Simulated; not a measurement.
# IrO2, HSE06: a self-consistent calculation at fixed positions

Program: an electronic-structure code (development build), plane waves with its own PAW datasets. The cell is a known structure type with other elements put in, at an estimated volume. It was generated, and needn't be a real material.

## Input

Lengths are in Å, energies in eV and positions fractional. Keys for the starting density, mixing and convergence are left out.

```yaml
crystal:
  lattice:
    - [0.0, 2.377098, 2.377098]
    - [2.377098, 0.0, 2.377098]
    - [2.377098, 2.377098, 0.0]
  atoms:
    - { symbol: Ir, position: [0.0, 0.0, 0.0], spin: 1.0 }
    - { symbol: O, position: [0.25, 0.25, 0.25] }
    - { symbol: O, position: [0.75, 0.75, 0.75] }
kpoints:
  mp_grid: { grid: [7, 7, 7], shift: [0, 0, 0] }
magnetization:
  spin_polarized: true
scf:
  occupations: { method: cold, width: 0.2679 }
hamiltonian:
  pseudopotentials: { kind: paw }
  xc: hse06
basis:
  ecutwfc: 420
```

## Result

- Free energy: -13066.6942 eV per cell, -4355.5647 eV per atom (its zero depends on the PAW datasets)
- Energy extrapolated to zero smearing: -13066.6928 eV per cell
- Valence electrons: 29
- k-points at the start of the run: 20
- Spin: collinear
- Total spin moment of the cell: about 0.7 μB

Electrons near each atom are the smooth valence density's integral over a sphere (radii in Å: Ir 1.40, O 0.95). The spheres may overlap, only waves up to 11 Å⁻¹ are summed, and the values aren't ionic charges. The spin moments are the program's own, from other spheres that don't overlap.

| Atom | Electrons | Spin moment, μB |
|---|---|---|
| Ir 1 | 16.54 | 0.43 |
| O 2 | 5.82 | 0.04 |
| O 3 | 5.82 | 0.04 |

Long-wave Fourier components of the smooth valence density, as its integral over the cell times exp(-iG·r), in electrons:

| h k l | d, Å | Re | Im |
|---|---|---|---|
| 0 0 1 | 2.745 | 8.97 | 0.00 |
| 0 1 0 | 2.745 | 8.97 | 0.00 |
| 1 0 0 | 2.745 | 8.97 | 0.00 |
| 1 1 1 | 2.745 | 8.97 | 0.00 |
| 0 1 1 | 2.377 | 0.18 | 0.00 |
| 1 0 1 | 2.377 | 0.18 | 0.00 |
| 1 1 0 | 2.377 | 0.18 | 0.00 |
| 0 1 -1 | 1.681 | 8.50 | 0.00 |
| 1 0 -1 | 1.681 | 8.50 | 0.00 |
| 1 1 2 | 1.681 | 8.50 | 0.00 |
| 1 2 1 | 1.681 | 8.50 | 0.00 |
| 1 -1 0 | 1.681 | 8.50 | 0.00 |
| 2 1 1 | 1.681 | 8.50 | 0.00 |
| 0 1 2 | 1.433 | 2.52 | 0.00 |

This state isn't known to be the ground state.
